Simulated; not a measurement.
# NiB3C4, r2SCAN: a self-consistent calculation at fixed positions

Program: an electronic-structure code (development build), plane waves with its own PAW datasets. The cell is a known structure type with other elements put in, at an estimated volume. It was generated, and needn't be a real material.

## Input

Lengths are in Å, energies in eV and positions fractional. Keys for the starting density, mixing and convergence are left out.

```yaml
crystal:
  lattice:
    - [0.0, 3.89937, 0.0]
    - [3.89937, 0.0, 0.0]
    - [1.949685, 1.949685, -3.910857]
  atoms:
    - { symbol: Ni, position: [0.0, 0.0, 0.0] }
    - { symbol: B, position: [0.5, 0.5, 0.0] }
    - { symbol: C, position: [0.6386, 0.1242, 0.2372] }
    - { symbol: C, position: [0.8758, 0.8758, 0.7628] }
    - { symbol: C, position: [0.1242, 0.6386, 0.2372] }
    - { symbol: C, position: [0.3614, 0.3614, 0.7628] }
    - { symbol: B, position: [0.25, 0.75, 0.5] }
    - { symbol: B, position: [0.75, 0.25, 0.5] }
kpoints:
  mp_grid: { grid: [5, 5, 5], shift: [0.0, 0.0, 0.5] }
magnetization:
  spin_polarized: true
  magnetic_field: -112.03
scf:
  occupations: { method: fermi_dirac }
hamiltonian:
  pseudopotentials: { kind: paw }
  xc: r2scan
basis:
  ecutwfc: 500
```

## Result

- Free energy: -7314.3473 eV per cell, -914.2934 eV per atom (its zero depends on the PAW datasets)
- Energy extrapolated to zero smearing: -7314.3171 eV per cell
- Valence electrons: 43
- k-points at the start of the run: 18
- Spin: collinear, with every site's spin moment under 0.01 μB

Electrons near each atom are the smooth valence density's integral over a sphere (radii in Å: Ni 1.38, B 1.15, C 1.06). The spheres may overlap, only waves up to 11 Å⁻¹ are summed, and the values aren't ionic charges.

| Atom | Electrons |
|---|---|
| Ni 1 | 20.21 |
| B 2 | 3.44 |
| C 3 | 4.34 |
| C 4 | 4.34 |
| C 5 | 4.34 |
| C 6 | 4.34 |
| B 7 | 3.34 |
| B 8 | 3.34 |

Long-wave Fourier components of the smooth valence density, as its integral over the cell times exp(-iG·r), in electrons:

| h k l | d, Å | Re | Im |
|---|---|---|---|
| 0 0 1 | 3.911 | 14.0 | 0.00 |
| 0 1 0 | 3.490 | 13.1 | 0.00 |
| 0 1 1 | 3.490 | 13.1 | 0.00 |
| 1 0 0 | 3.490 | 13.1 | 0.00 |
| 1 0 1 | 3.490 | 13.1 | 0.00 |
| 1 1 1 | 2.757 | 11.7 | 0.00 |
| 1 -1 0 | 2.757 | 11.7 | 0.00 |
| 1 1 0 | 2.253 | 13.6 | 6.44 |
| 1 1 2 | 2.253 | 13.6 | -6.44 |
| 1 -1 1 | 2.253 | 13.6 | 6.44 |
| 1 -1 -1 | 2.253 | 13.6 | -6.44 |
| 0 1 2 | 2.167 | 10.2 | 0.00 |
| 0 1 -1 | 2.167 | 10.2 | 0.00 |
| 1 0 2 | 2.167 | 10.2 | 0.00 |

This state isn't known to be the ground state.
